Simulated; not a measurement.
# I2Ba2H2, r2SCAN: a self-consistent calculation at fixed positions

Program: an electronic-structure code (development build), plane waves with its own PAW datasets. The cell is strained, with displaced atoms. It was generated, and needn't be a real material.

## Input

Lengths are in Å, energies in eV and positions fractional. Keys for the starting density, mixing and convergence are left out.

```yaml
crystal:
  lattice:
    - [4.701852, -0.185767, 0.021105]
    - [-0.185767, 4.599247, 0.038313]
    - [0.034691, 0.062977, 8.000305]
  atoms:
    - { symbol: I, position: [0.295529, 0.246523, 0.638133] }
    - { symbol: I, position: [0.77209, 0.753495, 0.34956] }
    - { symbol: Ba, position: [0.212239, 0.289926, 0.16151] }
    - { symbol: Ba, position: [0.695252, 0.714627, 0.820301] }
    - { symbol: H, position: [0.732918, 0.238149, 0.017795] }
    - { symbol: H, position: [0.220352, 0.763973, 0.988996] }
kpoints:
  mp_grid: { grid: [4, 4, 3], shift: [0.5, 0.5, 0.0] }
magnetization:
  spin_polarized: false
scf:
  occupations: { method: gaussian, width: 0.0185 }
  lower_state_search: "off"
hamiltonian:
  pseudopotentials: { kind: paw }
  xc: r2scan
basis:
  ecutwfc: 500
```

## Result

- Free energy: -27024.9315 eV per cell, -4504.1553 eV per atom (its zero depends on the PAW datasets)
- Energy extrapolated to zero smearing: -27024.9315 eV per cell
- Valence electrons: 56
- k-points at the start of the run: 24
- Spin: not polarised

Electrons near each atom are the smooth valence density's integral over a sphere (radii in Å: I 1.40, Ba 1.40, H 0.66). The spheres may overlap, only waves up to 11 Å⁻¹ are summed, and the values aren't ionic charges.

| Atom | Electrons |
|---|---|
| I 1 | 15.18 |
| I 2 | 15.17 |
| Ba 3 | 7.34 |
| Ba 4 | 7.34 |
| H 5 | 0.65 |
| H 6 | 0.65 |

Long-wave Fourier components of the smooth valence density, as its integral over the cell times exp(-iG·r), in electrons:

| h k l | d, Å | Re | Im |
|---|---|---|---|
| 0 0 1 | 7.999 | -9.37 | -0.36 |
| 1 0 0 | 4.690 | -2.48 | 0.26 |
| 0 1 0 | 4.588 | -2.03 | 0.04 |
| 1 0 1 | 4.064 | 12.0 | -6.86 |
| 1 0 -1 | 4.029 | -9.49 | 6.68 |
| 0 1 1 | 4.009 | 9.36 | 0.31 |
| 0 0 2 | 4.000 | -9.65 | -1.18 |
| 0 1 -1 | 3.951 | -12.0 | 0.22 |
| 1 -1 0 | 3.419 | 28.0 | -2.54 |
| 1 1 0 | 3.156 | -25.8 | 2.78 |
| 1 -1 -1 | 3.150 | -13.6 | 3.86 |
| 1 -1 1 | 3.138 | -8.49 | 3.38 |
| 1 0 2 | 3.058 | -24.3 | 0.46 |
| 0 1 2 | 3.040 | -24.9 | -1.99 |

This state isn't known to be the ground state.
